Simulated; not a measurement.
# O2Pd2Cs2, a composed functional: a self-consistent calculation at fixed positions

Program: an electronic-structure code (development build), plane waves with its own PAW datasets. The cell is a known structure type with other elements put in, then strained and with its atoms displaced. It was generated, and needn't be a real material.

## Input

Lengths are in Å, energies in eV and positions fractional. Keys for the starting density, mixing and convergence are left out.

```yaml
crystal:
  lattice:
    - [5.963314, -0.003855, -0.078267]
    - [2.985002, -5.154862, 0.0919]
    - [0.06748, 0.130189, -5.134566]
  atoms:
    - { symbol: O, position: [0.8678, 0.24218, 0.748299] }
    - { symbol: O, position: [0.133524, 0.759386, 0.23328] }
    - { symbol: Pd, position: [0.999396, 0.012678, 0.00071], spin: 1.0 }
    - { symbol: Pd, position: [0.99867, 0.003518, 0.49454], spin: 1.0 }
    - { symbol: Cs, position: [0.347086, 0.33172, 0.758641] }
    - { symbol: Cs, position: [0.662965, 0.656345, 0.252072] }
kpoints:
  mp_grid: { grid: [2, 2, 2], shift: [0, 0, 0] }
magnetization:
  spin_polarized: true
scf:
  occupations: { method: fermi_dirac }
hamiltonian:
  pseudopotentials: { kind: paw }
  xc:
    exchange: pbe
    correlation: pbe
    exx: { coeff: 0.491, omega: 0.185 }
basis:
  ecutwfc: 420
```

## Result

The hybrid ran on the mesh above. Its free energy and density were then corrected to a 4×4×4 mesh, by adding the change that a PBE run showed between the two meshes.

- Free energy: -26448.3831 eV per cell, -4408.0638 eV per atom (its zero depends on the PAW datasets)
- Valence electrons: 66
- k-points at the start of the run: 8
- Spin: collinear, with every site's spin moment under 0.01 μB

Electrons near each atom are the smooth valence density's integral over a sphere (radii in Å: O 0.95, Pd 1.40, Cs 1.40). The spheres may overlap, only waves up to 11 Å⁻¹ are summed, and the values aren't ionic charges.

| Atom | Electrons |
|---|---|
| O 1 | 5.92 |
| O 2 | 5.87 |
| Pd 3 | 18.21 |
| Pd 4 | 18.41 |
| Cs 5 | 6.71 |
| Cs 6 | 6.71 |

Long-wave Fourier components of the smooth valence density, as its integral over the cell times exp(-iG·r), in electrons:

| h k l | d, Å | Re | Im |
|---|---|---|---|
| 1 1 0 | 5.164 | 34.4 | -1.49 |
| 1 0 0 | 5.154 | 31.8 | 0.35 |
| 0 1 0 | 5.148 | 25.0 | -1.80 |
| 0 0 1 | 5.128 | 0.79 | -0.59 |
| 0 1 -1 | 3.729 | -17.4 | -0.16 |
| 1 0 1 | 3.726 | -0.01 | -1.45 |
| 1 1 -1 | 3.644 | 1.55 | 0.39 |
| 1 1 1 | 3.634 | -0.96 | -0.80 |
| 1 0 -1 | 3.551 | 0.78 | -0.04 |
| 0 1 1 | 3.544 | 16.5 | -0.72 |
| 2 1 0 | 2.981 | 37.6 | -1.15 |
| 1 2 0 | 2.977 | 23.4 | -1.88 |
| 1 -1 0 | 2.971 | 22.4 | 0.91 |
| 1 -1 1 | 2.637 | -5.47 | -0.20 |

This state isn't known to be the ground state.
